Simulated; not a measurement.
# Ni8Pr4, PBE: a self-consistent calculation at fixed positions

Program: an electronic-structure code (development build), plane waves with its own PAW datasets. The cell matches entry 1521762 of the Crystallography Open Database, at 1.020 times its volume per atom.

## Input

Lengths are in Å, energies in eV and positions fractional. Keys for the starting density, mixing and convergence are left out.

```yaml
crystal:
  lattice:
    - [3.65949268, 3.65949268, 7.31898536]
    - [7.31898536, 3.65949268, 3.65949268]
    - [3.65949268, 7.31898536, 3.65949268]
  atoms:
    - { symbol: Ni, position: [0.3125, 0.3125, 0.3125], spin: 2.0 }
    - { symbol: Ni, position: [0.8125, 0.8125, 0.8125], spin: 2.0 }
    - { symbol: Ni, position: [0.0625, 0.5625, 0.0625], spin: 2.0 }
    - { symbol: Ni, position: [0.5625, 0.0625, 0.5625], spin: 2.0 }
    - { symbol: Ni, position: [0.0625, 0.5625, 0.5625], spin: 2.0 }
    - { symbol: Ni, position: [0.5625, 0.0625, 0.0625], spin: 2.0 }
    - { symbol: Ni, position: [0.0625, 0.0625, 0.5625], spin: 2.0 }
    - { symbol: Ni, position: [0.5625, 0.5625, 0.0625], spin: 2.0 }
    - { symbol: Pr, position: [0.0, 0.0, 0.0], spin: 2.0 }
    - { symbol: Pr, position: [0.5, 0.5, 0.5], spin: 2.0 }
    - { symbol: Pr, position: [0.125, 0.125, 0.125], spin: 2.0 }
    - { symbol: Pr, position: [0.625, 0.625, 0.625], spin: 2.0 }
kpoints:
  mp_grid: { grid: [4, 4, 4], shift: [0.5, 0.5, 0.5] }
magnetization:
  spin_polarized: true
scf:
  occupations: { method: gaussian, width: 0.0895 }
hamiltonian:
  pseudopotentials: { kind: paw }
  xc: pbe
basis:
  ecutwfc: 420
```

## Result

- Free energy: -74460.2473 eV per cell, -6205.0206 eV per atom (its zero depends on the PAW datasets)
- Energy extrapolated to zero smearing: -74460.2049 eV per cell
- Valence electrons: 196
- k-points at the start of the run: 32 (the crystal's symmetry wasn't imposed)
- Spin: collinear
- Total spin moment of the cell: about 8.5 μB

Electrons near each atom are the smooth valence density's integral over a sphere (radii in Å: Ni 1.38, Pr 1.40). The spheres may overlap, only waves up to 11 Å⁻¹ are summed, and the values aren't ionic charges. The spin moments are the program's own, from other spheres that don't overlap.

| Atom | Electrons | Spin moment, μB |
|---|---|---|
| Ni 1 | 17.67 | -0.11 |
| Ni 2 | 17.67 | -0.11 |
| Ni 3 | 17.67 | -0.10 |
| Ni 4 | 17.67 | -0.10 |
| Ni 5 | 17.67 | -0.10 |
| Ni 6 | 17.67 | -0.10 |
| Ni 7 | 17.67 | -0.10 |
| Ni 8 | 17.67 | -0.10 |
| Pr 9 | 10.65 | 2.07 |
| Pr 10 | 10.65 | 2.07 |
| Pr 11 | 10.65 | 2.08 |
| Pr 12 | 10.65 | 2.08 |

Long-wave Fourier components of the smooth valence density, as its integral over the cell times exp(-iG·r), in electrons:

| h k l | d, Å | Re | Im |
|---|---|---|---|
| 0 1 1 | 4.226 | -27.4 | 27.4 |
| 1 1 0 | 4.226 | -27.4 | 27.4 |
| 1 0 1 | 4.226 | -27.4 | 27.4 |
| 2 2 2 | 4.226 | -27.4 | -27.4 |
| 1 0 -1 | 2.588 | 17.6 | 0.00 |
| 0 1 -1 | 2.588 | 17.6 | 0.00 |
| 1 -1 0 | 2.588 | 17.6 | 0.00 |
| 2 3 3 | 2.588 | 17.6 | 0.00 |
| 3 2 3 | 2.588 | 17.6 | 0.00 |
| 3 3 2 | 2.588 | 17.6 | 0.00 |
| 3 1 2 | 2.207 | 38.3 | 38.2 |
| 3 2 1 | 2.207 | 38.3 | 38.2 |
| 0 0 2 | 2.207 | 38.2 | -38.3 |
| 0 2 0 | 2.207 | 38.2 | -38.3 |

This state isn't known to be the ground state. An open f shell has many self-consistent states, and a run often ends in a higher one.
